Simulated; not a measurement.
# Ce4Sb4Pd4, a composed functional: a self-consistent calculation at fixed positions

Program: an electronic-structure code (development build), plane waves with its own PAW datasets. The cell is a known structure type with other elements put in, at an estimated volume. It was generated, and needn't be a real material.

## Input

Lengths are in Å, energies in eV and positions fractional. Keys for the starting density, mixing and convergence are left out.

```yaml
crystal:
  lattice:
    - [4.571994, 0.0, 0.0]
    - [-2.285992, 3.959466, 0.0]
    - [0.0, 0.0, 16.483249]
  atoms:
    - { symbol: Ce, position: [0.0, 0.0, 0.0] }
    - { symbol: Ce, position: [0.0, 0.0, 0.5] }
    - { symbol: Sb, position: [0.33333, 0.66667, 0.11244] }
    - { symbol: Sb, position: [0.66667, 0.33333, 0.61244] }
    - { symbol: Sb, position: [0.33333, 0.66667, 0.38756] }
    - { symbol: Sb, position: [0.66667, 0.33333, 0.88756] }
    - { symbol: Pd, position: [0.66667, 0.33333, 0.15846] }
    - { symbol: Pd, position: [0.33333, 0.66667, 0.65846] }
    - { symbol: Pd, position: [0.66667, 0.33333, 0.34154] }
    - { symbol: Pd, position: [0.33333, 0.66667, 0.84154] }
    - { symbol: Ce, position: [0.0, 0.0, 0.25] }
    - { symbol: Ce, position: [0.0, 0.0, 0.75] }
kpoints:
  mp_grid: { grid: [5, 5, 2], shift: [0.0, 0.0, 0.0] }
magnetization:
  spin_polarized: false
scf:
  occupations: { method: fermi_dirac, width: 0.1226 }
  lower_state_search: "off"
hamiltonian:
  pseudopotentials: { kind: paw }
  xc: { exchange: { rpbe: 0.27, b88: 0.73 }, correlation: pbe }
basis:
  ecutwfc: 420
```

## Result

- Free energy: -80357.4275 eV per cell, -6696.4523 eV per atom (its zero depends on the PAW datasets)
- Energy extrapolated to zero smearing: -80356.7470 eV per cell
- Valence electrons: 180
- k-points at the start of the run: 10
- Spin: not polarised

Electrons near each atom are the smooth valence density's integral over a sphere (radii in Å: Ce 1.40, Sb 1.40, Pd 1.40). The spheres may overlap, only waves up to 11 Å⁻¹ are summed, and the values aren't ionic charges.

| Atom | Electrons |
|---|---|
| Ce 1 | 9.28 |
| Ce 2 | 9.28 |
| Sb 3 | 13.25 |
| Sb 4 | 13.25 |
| Sb 5 | 13.25 |
| Sb 6 | 13.25 |
| Pd 7 | 17.34 |
| Pd 8 | 17.34 |
| Pd 9 | 17.34 |
| Pd 10 | 17.34 |
| Ce 11 | 9.30 |
| Ce 12 | 9.30 |

Long-wave Fourier components of the smooth valence density, as its integral over the cell times exp(-iG·r), in electrons:

| h k l | d, Å | Re | Im |
|---|---|---|---|
| 0 0 2 | 8.242 | -19.0 | 0.00 |
| 0 0 4 | 4.121 | -52.0 | 0.00 |
| 0 1 0 | 3.959 | -23.1 | 0.00 |
| 1 0 0 | 3.959 | -23.1 | 0.00 |
| 1 -1 0 | 3.959 | -23.1 | 0.00 |
| 0 1 1 | 3.850 | -16.0 | 0.00 |
| 0 1 -1 | 3.850 | 16.0 | 0.00 |
| 1 0 1 | 3.850 | 16.0 | 0.00 |
| 1 0 -1 | 3.850 | -16.0 | 0.00 |
| 1 -1 1 | 3.850 | -16.0 | 0.00 |
| 1 -1 -1 | 3.850 | 16.0 | 0.00 |
| 0 1 2 | 3.569 | 7.47 | 0.00 |
| 0 1 -2 | 3.569 | 7.47 | 0.00 |
| 1 0 2 | 3.569 | 7.47 | 0.00 |

This state isn't known to be the ground state.
